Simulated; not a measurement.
# Sr2Cu2O4, r2SCAN +U: a self-consistent calculation at fixed positions

Program: an electronic-structure code (development build), plane waves with its own PAW datasets. The cell matches entry 2002258 of the Crystallography Open Database, at 0.996 times its volume per atom.

## Input

Lengths are in Å, energies in eV and positions fractional. Keys for the starting density, mixing and convergence are left out.

```yaml
crystal:
  lattice:
    - [3.560727, 0.0, 0.0]
    - [1.780364, -8.153216, 0.0]
    - [0.0, 0.0, -3.9163]
  atoms:
    - { symbol: Sr, position: [0.3314, 0.3372, 0.75] }
    - { symbol: Sr, position: [0.6686, 0.6628, 0.25] }
    - { symbol: Cu, position: [0.061, 0.878, 0.75] }
    - { symbol: Cu, position: [0.939, 0.122, 0.25] }
    - { symbol: O, position: [0.945, 0.11, 0.75] }
    - { symbol: O, position: [0.055, 0.89, 0.25] }
    - { symbol: O, position: [0.178, 0.644, 0.75] }
    - { symbol: O, position: [0.822, 0.356, 0.25] }
kpoints:
  mp_grid: { grid: [5, 3, 5], shift: [0.0, 0.0, 0.5] }
magnetization:
  spin_polarized: true
scf:
  occupations: { method: fermi_dirac, width: 0.0292 }
hamiltonian:
  pseudopotentials: { kind: paw }
  xc: r2scan
  hubbard:
    projectors: all-electron-ortho-atomic
    sites: [{ species: Cu, l: d, u_eff: 5.25 }]
    double_counting: amf
basis:
  ecutwfc: 500
```

## Result

- Free energy: -22653.5957 eV per cell, -2831.6995 eV per atom (its zero depends on the PAW datasets)
- Energy extrapolated to zero smearing: -22653.5957 eV per cell
- Valence electrons: 82
- k-points at the start of the run: 24
- Spin: collinear
- Total spin moment of the cell: about 2.0 μB

Electrons near each atom are the smooth valence density's integral over a sphere (radii in Å: Sr 1.40, Cu 1.40, O 0.95). The spheres may overlap, only waves up to 11 Å⁻¹ are summed, and the values aren't ionic charges. The spin moments are the program's own, from other spheres that don't overlap.

| Atom | Electrons | Spin moment, μB |
|---|---|---|
| Sr 1 | 8.11 | 0.00 |
| Sr 2 | 8.11 | 0.00 |
| Cu 3 | 19.14 | 0.80 |
| Cu 4 | 19.14 | 0.80 |
| O 5 | 5.77 | 0.14 |
| O 6 | 5.77 | 0.14 |
| O 7 | 5.70 | 0.04 |
| O 8 | 5.70 | 0.04 |

Long-wave Fourier components of the smooth valence density, as its integral over the cell times exp(-iG·r), in electrons:

| h k l | d, Å | Re | Im |
|---|---|---|---|
| 0 1 0 | 8.153 | 18.7 | 0.00 |
| 0 2 0 | 4.077 | -5.09 | 0.00 |
| 0 1 1 | 3.530 | -13.3 | 0.00 |
| 0 1 -1 | 3.530 | 13.3 | 0.00 |
| 1 0 0 | 3.479 | 36.6 | 0.00 |
| 1 1 0 | 3.479 | 36.6 | 0.00 |
| 1 2 0 | 2.978 | 16.6 | 0.00 |
| 1 -1 0 | 2.978 | 16.6 | 0.00 |
| 0 2 1 | 2.824 | -18.4 | 0.00 |
| 0 2 -1 | 2.824 | 18.4 | 0.00 |
| 0 3 0 | 2.718 | -6.33 | 0.00 |
| 1 0 1 | 2.601 | 21.4 | 0.00 |
| 1 0 -1 | 2.601 | -21.4 | 0.00 |
| 1 1 1 | 2.601 | -21.4 | 0.00 |

This state isn't known to be the ground state.
